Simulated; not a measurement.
# S4CdAl2, r2SCANh: a self-consistent calculation at fixed positions

Program: an electronic-structure code (development build), plane waves with its own PAW datasets. The cell is strained, with displaced atoms. It was generated, and needn't be a real material.

## Input

Lengths are in Å, energies in eV and positions fractional. Keys for the starting density, mixing and convergence are left out.

```yaml
crystal:
  lattice:
    - [-0.114945, 5.450324, 0.070454]
    - [5.476058, -0.114945, 0.077548]
    - [2.608639, 2.602351, -5.034794]
  atoms:
    - { symbol: S, position: [0.366759, 0.381403, 0.741745] }
    - { symbol: S, position: [0.616182, 0.11271, 0.263252] }
    - { symbol: S, position: [0.889887, 0.876882, 0.733569] }
    - { symbol: S, position: [0.121232, 0.628628, 0.249009] }
    - { symbol: Cd, position: [0.498839, 0.500645, 0.002122] }
    - { symbol: Al, position: [0.746131, 0.249361, 0.503559] }
    - { symbol: Al, position: [0.004324, 0.001943, 0.996007] }
kpoints:
  mp_grid: { grid: [2, 2, 2], shift: [0, 0, 0] }
magnetization:
  spin_polarized: false
scf:
  occupations: { method: cold, width: 0.0605 }
hamiltonian:
  pseudopotentials: { kind: paw }
  xc: r2scanh
basis:
  ecutwfc: 500
```

## Result

The hybrid ran on the mesh above. Its free energy and density were then corrected to a 4×4×4 mesh, by adding the change that an r2SCAN run showed between the two meshes.

- Free energy: -12978.9565 eV per cell, -1854.1366 eV per atom (its zero depends on the PAW datasets)
- Valence electrons: 50
- k-points at the start of the run: 8
- Spin: not polarised

Electrons near each atom are the smooth valence density's integral over a sphere (radii in Å: S 1.32, Cd 1.40, Al 1.40). The spheres may overlap, only waves up to 11 Å⁻¹ are summed, and the values aren't ionic charges.

| Atom | Electrons |
|---|---|
| S 1 | 5.52 |
| S 2 | 5.49 |
| S 3 | 5.49 |
| S 4 | 5.50 |
| Cd 5 | 19.11 |
| Al 6 | 2.27 |
| Al 7 | 2.23 |

Long-wave Fourier components of the smooth valence density, as its integral over the cell times exp(-iG·r), in electrons:

| h k l | d, Å | Re | Im |
|---|---|---|---|
| 0 0 1 | 5.106 | 16.0 | -0.19 |
| 0 1 0 | 4.882 | -15.1 | -0.94 |
| 1 0 0 | 4.859 | -15.0 | 0.66 |
| 0 1 1 | 4.765 | -15.5 | 1.39 |
| 1 0 1 | 4.753 | -14.8 | -1.12 |
| 1 -1 0 | 3.944 | 15.4 | 0.08 |
| 1 1 1 | 3.780 | 15.2 | -0.20 |
| 1 -1 1 | 3.124 | 14.5 | 11.5 |
| 1 -1 -1 | 3.119 | 14.7 | -11.1 |
| 1 1 0 | 3.095 | 14.6 | 11.3 |
| 1 1 2 | 2.983 | 14.7 | -10.9 |
| 0 1 -1 | 2.929 | -13.3 | 0.36 |
| 1 0 -1 | 2.921 | -13.0 | -1.04 |
| 0 1 2 | 2.853 | -12.3 | 0.19 |

This state isn't known to be the ground state.
